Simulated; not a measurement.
# Ge4N4O2, r2SCAN: a self-consistent calculation at fixed positions

Program: an electronic-structure code (development build), plane waves with its own PAW datasets. The cell matches entry 1001306 of the Crystallography Open Database, at 1.025 times its volume per atom.

## Input

Lengths are in Å, energies in eV and positions fractional. Keys for the starting density, mixing and convergence are left out.

```yaml
crystal:
  lattice:
    - [4.697087, 2.89982231, 0.0]
    - [4.697087, -2.89982231, 0.0]
    - [0.0, 0.0, -5.14728542]
  atoms:
    - { symbol: Ge, position: [0.321, 0.027, 0.659] }
    - { symbol: Ge, position: [0.679, 0.973, 0.159] }
    - { symbol: Ge, position: [0.973, 0.679, 0.659] }
    - { symbol: Ge, position: [0.027, 0.321, 0.159] }
    - { symbol: "N", position: [0.342, 0.066, 0.319] }
    - { symbol: "N", position: [0.658, 0.934, 0.819] }
    - { symbol: "N", position: [0.934, 0.658, 0.319] }
    - { symbol: "N", position: [0.066, 0.342, 0.819] }
    - { symbol: O, position: [0.259, 0.741, 0.77] }
    - { symbol: O, position: [0.741, 0.259, 0.27] }
kpoints:
  mp_grid: { grid: [4, 4, 4], shift: [0.0, 0.0, 0.5] }
magnetization:
  spin_polarized: false
scf:
  occupations: { method: fermi_dirac }
  lower_state_search: "off"
hamiltonian:
  pseudopotentials: { kind: paw }
  xc: r2scan
basis:
  ecutwfc: 500
```

## Result

- Free energy: -19888.7635 eV per cell, -1988.8764 eV per atom (its zero depends on the PAW datasets)
- Energy extrapolated to zero smearing: -19888.7635 eV per cell
- Valence electrons: 88
- k-points at the start of the run: 14
- Spin: not polarised

Electrons near each atom are the smooth valence density's integral over a sphere (radii in Å: Ge 1.40, N 1.02, O 0.95). The spheres may overlap, only waves up to 11 Å⁻¹ are summed, and the values aren't ionic charges.

| Atom | Electrons |
|---|---|
| Ge 1 | 14.27 |
| Ge 2 | 14.27 |
| Ge 3 | 14.27 |
| Ge 4 | 14.27 |
| N 5 | 5.17 |
| N 6 | 5.17 |
| N 7 | 5.17 |
| N 8 | 5.17 |
| O 9 | 5.72 |
| O 10 | 5.72 |

Long-wave Fourier components of the smooth valence density, as its integral over the cell times exp(-iG·r), in electrons:

| h k l | d, Å | Re | Im |
|---|---|---|---|
| 0 1 0 | 4.935 | 15.4 | 0.00 |
| 1 0 0 | 4.935 | 15.4 | 0.00 |
| 1 1 0 | 4.697 | -30.2 | 0.00 |
| 0 1 1 | 3.562 | -19.3 | -8.35 |
| 0 1 -1 | 3.562 | 19.3 | -8.35 |
| 1 0 1 | 3.562 | 19.3 | 8.35 |
| 1 0 -1 | 3.562 | -19.3 | 8.35 |
| 1 -1 0 | 2.900 | -21.2 | 0.00 |
| 1 2 0 | 2.755 | -28.6 | 0.00 |
| 2 1 0 | 2.755 | -28.6 | 0.00 |
| 0 0 2 | 2.574 | -30.3 | -20.3 |
| 1 -1 1 | 2.526 | 16.3 | 23.2 |
| 1 -1 -1 | 2.526 | -16.3 | 23.2 |
| 0 2 0 | 2.467 | -0.88 | 0.00 |

This state isn't known to be the ground state.
